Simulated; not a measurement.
# TeClS2Cu3, PBE: a self-consistent calculation at fixed positions

Program: an electronic-structure code (development build), plane waves with its own PAW datasets. The cell is a crystal's, with a point defect. It was generated, and needn't be a real material.

## Input

Lengths are in Å, energies in eV and positions fractional. Keys for the starting density, mixing and convergence are left out.

```yaml
crystal:
  lattice:
    - [3.626648, 2.08638, 3.528495]
    - [-3.677565, 2.116101, 3.564332]
    - [0.00028, -4.114488, 3.492482]
  atoms:
    - { symbol: Te, position: [0.25274, 0.222813, 0.283202] }
    - { symbol: Cl, position: [0.548554, 0.59116, 0.577174] }
    - { symbol: S, position: [0.989712, 0.988284, 0.460152] }
    - { symbol: S, position: [0.50392, 0.972733, 0.940165] }
    - { symbol: Cu, position: [0.755163, 0.215293, 0.767666], spin: 1, spin_axis: [-0.53056, 0.21456, 0.82005] }
    - { symbol: Cu, position: [0.758301, 0.761017, 0.213963], spin: 1, spin_axis: [-0.38376, 0.4618, 0.79967] }
    - { symbol: Cu, position: [0.176178, 0.763713, 0.754593], spin: 1, spin_axis: [-0.08232, -0.95445, 0.2868] }
kpoints:
  mp_grid: { grid: [4, 4, 4], shift: [0.0, 0.5, 0.0] }
magnetization:
  noncollinear: true
  spin_orbit: false
scf:
  occupations: { method: fermi_dirac }
hamiltonian:
  pseudopotentials: { kind: paw }
  xc: pbe
total_charge: -1
basis:
  ecutwfc: 420
```

## Result

- Free energy: -29729.8618 eV per cell, -4247.1231 eV per atom (its zero depends on the PAW datasets)
- Energy extrapolated to zero smearing: -29729.8172 eV per cell
- Valence electrons: 93
- k-points at the start of the run: 64
- Spin: spinor wavefunctions, with every site's spin moment under 0.01 μB

Electrons near each atom are the smooth valence density's integral over a sphere (radii in Å: Te 1.40, Cl 1.28, S 1.32, Cu 1.40). The spheres may overlap, only waves up to 11 Å⁻¹ are summed, and the values aren't ionic charges.

| Atom | Electrons |
|---|---|
| Te 1 | 14.38 |
| Cl 2 | 6.35 |
| S 3 | 5.80 |
| S 4 | 5.52 |
| Cu 5 | 18.67 |
| Cu 6 | 18.50 |
| Cu 7 | 18.57 |

Long-wave Fourier components of the smooth valence density, as its integral over the cell times exp(-iG·r), in electrons:

| h k l | d, Å | Re | Im |
|---|---|---|---|
| 0 1 0 | 5.467 | 13.2 | 8.84 |
| 1 0 0 | 5.398 | 3.56 | 8.02 |
| 0 0 1 | 5.320 | -1.52 | 7.92 |
| 1 1 0 | 4.063 | 6.41 | 5.58 |
| 0 1 1 | 4.045 | 6.47 | 3.28 |
| 1 0 1 | 4.024 | -0.33 | 8.67 |
| 1 -1 0 | 3.652 | 2.05 | -4.29 |
| 0 1 -1 | 3.616 | 0.19 | 2.11 |
| 1 0 -1 | 3.591 | -4.76 | 2.96 |
| 1 1 1 | 3.528 | -14.4 | 57.4 |
| 1 -1 1 | 3.014 | -6.42 | -49.3 |
| 1 -1 -1 | 3.008 | -10.5 | 50.0 |
| 1 1 -1 | 2.995 | -0.11 | -47.6 |
| 0 2 0 | 2.733 | -42.8 | -6.21 |

This state isn't known to be the ground state.
